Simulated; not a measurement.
# Re2F8O4Pd2, PBEsol: a self-consistent calculation at fixed positions

Program: an electronic-structure code (development build), plane waves with its own PAW datasets. The cell is a known structure type with other elements put in, at an estimated volume. It was generated, and needn't be a real material.

## Input

Lengths are in Å, energies in eV and positions fractional. Keys for the starting density, mixing and convergence are left out.

```yaml
crystal:
  lattice:
    - [4.76460415, 0.0, 0.0]
    - [0.0, 4.76460415, 0.0]
    - [0.0, 0.0, 8.95064126]
  atoms:
    - { symbol: Re, position: [0.0, 0.5, 0.77478] }
    - { symbol: Re, position: [0.5, 0.0, 0.22522] }
    - { symbol: F, position: [0.2239, 0.2761, 0.2565] }
    - { symbol: F, position: [0.2761, 0.7761, 0.7435] }
    - { symbol: F, position: [0.7761, 0.7239, 0.2565] }
    - { symbol: F, position: [0.7239, 0.2239, 0.7435] }
    - { symbol: F, position: [0.1851, 0.3149, 0.5975] }
    - { symbol: F, position: [0.3149, 0.8149, 0.4025] }
    - { symbol: F, position: [0.8149, 0.6851, 0.5975] }
    - { symbol: F, position: [0.6851, 0.1851, 0.4025] }
    - { symbol: O, position: [0.1926, 0.3074, 0.896] }
    - { symbol: O, position: [0.3074, 0.8074, 0.104] }
    - { symbol: O, position: [0.8074, 0.6926, 0.896] }
    - { symbol: O, position: [0.6926, 0.1926, 0.104] }
    - { symbol: Pd, position: [0.0, 0.5, 0.4148] }
    - { symbol: Pd, position: [0.5, 0.0, 0.5852] }
kpoints:
  mp_grid: { grid: [4, 4, 2], shift: [0.5, 0.5, 0.5] }
magnetization:
  spin_polarized: false
scf:
  occupations: { method: fermi_dirac }
  lower_state_search: "off"
hamiltonian:
  pseudopotentials: { kind: paw }
  xc: pbesol
basis:
  ecutwfc: 420
```

## Result

- Free energy: -43924.1825 eV per cell, -2745.2614 eV per atom (its zero depends on the PAW datasets)
- Energy extrapolated to zero smearing: -43923.9949 eV per cell
- Valence electrons: 146
- k-points at the start of the run: 3
- Spin: not polarised

Electrons near each atom are the smooth valence density's integral over a sphere (radii in Å: Re 1.40, F 0.96, O 0.95, Pd 1.40). The spheres may overlap, only waves up to 11 Å⁻¹ are summed, and the values aren't ionic charges.

| Atom | Electrons |
|---|---|
| Re 1 | 15.50 |
| Re 2 | 15.50 |
| F 3 | 6.77 |
| F 4 | 6.77 |
| F 5 | 6.77 |
| F 6 | 6.77 |
| F 7 | 6.78 |
| F 8 | 6.78 |
| F 9 | 6.78 |
| F 10 | 6.78 |
| O 11 | 5.71 |
| O 12 | 5.71 |
| O 13 | 5.71 |
| O 14 | 5.71 |
| Pd 15 | 17.48 |
| Pd 16 | 17.48 |

Long-wave Fourier components of the smooth valence density, as its integral over the cell times exp(-iG·r), in electrons:

| h k l | d, Å | Re | Im |
|---|---|---|---|
| 0 0 1 | 8.951 | -29.7 | 0.00 |
| 0 0 2 | 4.475 | -17.4 | 0.00 |
| 0 1 1 | 4.206 | 0.00 | -12.1 |
| 0 1 -1 | 4.206 | 0.00 | 12.1 |
| 1 0 1 | 4.206 | 0.00 | 12.1 |
| 1 0 -1 | 4.206 | 0.00 | -12.1 |
| 1 1 0 | 3.369 | -49.5 | 0.00 |
| 1 -1 0 | 3.369 | -49.5 | 0.00 |
| 0 1 2 | 3.262 | 0.00 | -25.2 |
| 0 1 -2 | 3.262 | 0.00 | 25.2 |
| 1 0 2 | 3.262 | 0.00 | 25.2 |
| 1 0 -2 | 3.262 | 0.00 | -25.2 |
| 1 1 1 | 3.153 | 19.1 | 1.08 |
| 1 1 -1 | 3.153 | 19.1 | -1.08 |

This state isn't known to be the ground state.
